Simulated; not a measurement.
# SI6, r2SCAN: a self-consistent calculation at fixed positions

Program: an electronic-structure code (development build), plane waves with its own PAW datasets. The system is an isolated atom, molecule or cluster in a periodic box.

## Input

Lengths are in Å, energies in eV and positions fractional. Keys for the starting density, mixing and convergence are left out.

```yaml
crystal:
  lattice:
    - [14.313247, 0.0, 0.0]
    - [0.0, 14.410628, 0.0]
    - [0.0, 0.0, 14.067498]
  atoms:
    - { symbol: S, position: [0.50395689, 0.496663128, 0.505834878] }
    - { symbol: I, position: [0.557553643, 0.624068138, 0.400652521] }
    - { symbol: I, position: [0.401736203, 0.599117439, 0.583591898] }
    - { symbol: I, position: [0.439682828, 0.375931862, 0.602058872] }
    - { symbol: I, position: [0.593842696, 0.394181428, 0.422279361] }
    - { symbol: I, position: [0.621510464, 0.536157965, 0.614898534] }
    - { symbol: I, position: [0.378489536, 0.461911393, 0.385101466] }
kpoints:
  mp_grid: { grid: [1, 1, 1], shift: [0.0, 0.0, 0.0] }
magnetization:
  spin_polarized: false
scf:
  occupations: { method: fermi_dirac }
  lower_state_search: "off"
hamiltonian:
  pseudopotentials: { kind: paw }
  xc: r2scan
basis:
  ecutwfc: 500
```

## Result

- Free energy: -46068.0046 eV per cell, -6581.1435 eV per atom (its zero depends on the PAW datasets)
- Energy extrapolated to zero smearing: -46067.8051 eV per cell
- Valence electrons: 108
- k-points at the start of the run: 1
- Spin: not polarised

Electrons near each atom are the smooth valence density's integral over a sphere (radii in Å: S 1.32, I 1.40). The spheres may overlap, only waves up to 11 Å⁻¹ are summed, and the values aren't ionic charges.

| Atom | Electrons |
|---|---|
| S 1 | 6.02 |
| I 2 | 15.09 |
| I 3 | 15.16 |
| I 4 | 15.13 |
| I 5 | 15.20 |
| I 6 | 15.15 |
| I 7 | 15.08 |

Long-wave Fourier components of the smooth valence density, as its integral over the cell times exp(-iG·r), in electrons:

| h k l | d, Å | Re | Im |
|---|---|---|---|
| 0 1 0 | 14.411 | -87.9 | -0.85 |
| 1 0 0 | 14.313 | -87.7 | -0.53 |
| 0 0 1 | 14.068 | -86.1 | 0.93 |
| 1 1 0 | 10.155 | 68.3 | 1.33 |
| 1 -1 0 | 10.155 | 73.1 | -0.19 |
| 0 1 1 | 10.066 | 69.0 | -0.19 |
| 0 1 -1 | 10.066 | 70.8 | 1.74 |
| 1 0 1 | 10.033 | 71.2 | -0.45 |
| 1 0 -1 | 10.033 | 69.2 | 0.82 |
| 1 1 1 | 8.234 | -54.6 | -0.18 |
| 1 1 -1 | 8.234 | -56.7 | -1.75 |
| 1 -1 1 | 8.234 | -54.0 | 1.01 |
| 1 -1 -1 | 8.234 | -60.8 | -0.21 |
| 0 2 0 | 7.205 | 41.3 | 0.89 |

This state isn't known to be the ground state.
